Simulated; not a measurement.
# F6Na2Ni2, LDA: a self-consistent calculation at fixed positions

Program: an electronic-structure code (development build), plane waves with its own PAW datasets. The cell is strained, with displaced atoms. It was generated, and needn't be a real material.

## Input

Lengths are in Å, energies in eV and positions fractional. Keys for the starting density, mixing and convergence are left out.

```yaml
crystal:
  lattice:
    - [2.966899, 0.005398, 0.008115]
    - [1.474478, -4.899222, 0.00815]
    - [-0.019848, 0.006023, -7.320142]
  atoms:
    - { symbol: F, position: [0.914695, 0.147535, 0.743674] }
    - { symbol: F, position: [0.073715, 0.861033, 0.252486] }
    - { symbol: F, position: [0.605441, 0.753206, 0.946615] }
    - { symbol: F, position: [0.377431, 0.239242, 0.435764] }
    - { symbol: F, position: [0.371768, 0.241388, 0.057027] }
    - { symbol: F, position: [0.602708, 0.745201, 0.570476] }
    - { symbol: Na, position: [0.243957, 0.490815, 0.744977] }
    - { symbol: Na, position: [0.738723, 0.512328, 0.246123] }
    - { symbol: Ni, position: [0.004802, 0.011779, 0.996197] }
    - { symbol: Ni, position: [0.978169, 0.001563, 0.500218] }
kpoints:
  mp_grid: { grid: [6, 4, 3], shift: [0.0, 0.0, 0.0] }
magnetization:
  spin_polarized: false
scf:
  occupations: { method: methfessel_paxton, width: 0.2228 }
hamiltonian:
  pseudopotentials: { kind: paw }
  xc: lda
basis:
  ecutwfc: 420
```

## Result

- Free energy: -19245.0071 eV per cell, -1924.5007 eV per atom (its zero depends on the PAW datasets)
- Energy extrapolated to zero smearing: -19244.9986 eV per cell
- Valence electrons: 96
- k-points at the start of the run: 38
- Spin: not polarised

Electrons near each atom are the smooth valence density's integral over a sphere (radii in Å: F 0.96, Na 1.40, Ni 1.38). The spheres may overlap, only waves up to 11 Å⁻¹ are summed, and the values aren't ionic charges.

| Atom | Electrons |
|---|---|
| F 1 | 6.71 |
| F 2 | 6.70 |
| F 3 | 6.69 |
| F 4 | 6.70 |
| F 5 | 6.72 |
| F 6 | 6.69 |
| Na 7 | 8.46 |
| Na 8 | 8.41 |
| Ni 9 | 18.14 |
| Ni 10 | 18.12 |

Long-wave Fourier components of the smooth valence density, as the integral over the cell of the density times exp(-iG·r), in electrons:

| h k l | d, Å | Re | Im |
|---|---|---|---|
| 0 0 1 | 7.320 | -0.06 | 0.52 |
| 0 1 0 | 4.902 | 24.9 | -1.33 |
| 0 1 -1 | 4.076 | -1.43 | -0.44 |
| 0 1 1 | 4.070 | 1.48 | -0.90 |
| 0 0 2 | 3.660 | 19.9 | -0.96 |
| 0 1 -2 | 2.935 | 32.7 | -2.68 |
| 0 1 2 | 2.930 | 34.2 | 0.23 |
| 1 0 0 | 2.843 | 19.3 | 0.67 |
| 1 1 0 | 2.837 | 20.8 | -1.09 |
| 1 0 -1 | 2.654 | -2.93 | -2.25 |
| 1 1 -1 | 2.650 | 2.32 | -3.55 |
| 1 0 1 | 2.646 | 2.54 | -1.39 |
| 1 1 1 | 2.640 | -3.73 | -2.92 |
| 0 2 0 | 2.451 | 14.8 | -3.42 |

This state isn't known to be the ground state. Spin polarisation was switched off, and a magnetic state may lie much lower.
